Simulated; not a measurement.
# Ta4As4S4Ga, a composed functional: a self-consistent calculation at fixed positions

Program: an electronic-structure code (development build), plane waves with its own PAW datasets. The cell is a known structure type with other elements put in, at an estimated volume. It was generated, and needn't be a real material.

## Input

Lengths are in Å, energies in eV and positions fractional. Keys for the starting density, mixing and convergence are left out.

```yaml
crystal:
  lattice:
    - [0.0, 4.98935, 4.98935]
    - [4.98935, 0.0, 4.98935]
    - [4.98935, 4.98935, 0.0]
  atoms:
    - { symbol: Ta, position: [0.5985, 0.5985, 0.5985] }
    - { symbol: Ta, position: [0.2045, 0.5985, 0.5985] }
    - { symbol: Ta, position: [0.5985, 0.5985, 0.2045] }
    - { symbol: Ta, position: [0.5985, 0.2045, 0.5985] }
    - { symbol: As, position: [0.86367, 0.86367, 0.86367] }
    - { symbol: As, position: [0.40899, 0.86367, 0.86367] }
    - { symbol: As, position: [0.86367, 0.86367, 0.40899] }
    - { symbol: As, position: [0.86367, 0.40899, 0.86367] }
    - { symbol: S, position: [0.36673, 0.36673, 0.36673] }
    - { symbol: S, position: [0.89981, 0.36673, 0.36673] }
    - { symbol: S, position: [0.36673, 0.36673, 0.89981] }
    - { symbol: S, position: [0.36673, 0.89981, 0.36673] }
    - { symbol: Ga, position: [0.0, 0.0, 0.0] }
kpoints:
  mp_grid: { grid: [3, 3, 3], shift: [0.0, 0.0, 0.0] }
magnetization:
  spin_polarized: false
scf:
  occupations: { method: fermi_dirac, width: 0.0687 }
  lower_state_search: "off"
hamiltonian:
  pseudopotentials: { kind: paw }
  xc: { exchange: r2scan, correlation: pbesol }
basis:
  ecutwfc: 500
```

## Result

- Free energy: -66743.5366 eV per cell, -5134.1182 eV per atom (its zero depends on the PAW datasets)
- Energy extrapolated to zero smearing: -66743.4633 eV per cell
- Valence electrons: 149
- k-points at the start of the run: 4
- Spin: not polarised

Electrons near each atom are the smooth valence density's integral over a sphere (radii in Å: Ta 1.40, As 1.40, S 1.32, Ga 1.40). The spheres may overlap, only waves up to 11 Å⁻¹ are summed, and the values aren't ionic charges.

| Atom | Electrons |
|---|---|
| Ta 1 | 11.60 |
| Ta 2 | 11.60 |
| Ta 3 | 11.60 |
| Ta 4 | 11.60 |
| As 5 | 14.29 |
| As 6 | 14.29 |
| As 7 | 14.29 |
| As 8 | 14.29 |
| S 9 | 5.67 |
| S 10 | 5.67 |
| S 11 | 5.67 |
| S 12 | 5.67 |
| Ga 13 | 12.35 |

Long-wave Fourier components of the smooth valence density, as its integral over the cell times exp(-iG·r), in electrons:

| h k l | d, Å | Re | Im |
|---|---|---|---|
| 0 0 1 | 5.761 | -2.16 | 23.2 |
| 0 1 0 | 5.761 | -2.16 | 23.2 |
| 1 0 0 | 5.761 | -2.16 | 23.2 |
| 1 1 1 | 5.761 | -2.16 | -23.2 |
| 1 1 0 | 4.989 | 15.0 | 0.00 |
| 0 1 1 | 4.989 | 15.0 | 0.00 |
| 1 0 1 | 4.989 | 15.0 | 0.00 |
| 1 2 1 | 3.528 | 14.1 | 0.00 |
| 1 -1 0 | 3.528 | 14.1 | 0.00 |
| 2 1 1 | 3.528 | 14.1 | 0.00 |
| 0 1 -1 | 3.528 | 14.1 | 0.00 |
| 1 0 -1 | 3.528 | 14.1 | 0.00 |
| 1 1 2 | 3.528 | 14.1 | 0.00 |
| 0 2 1 | 3.009 | 3.12 | 17.6 |

This state isn't known to be the ground state.
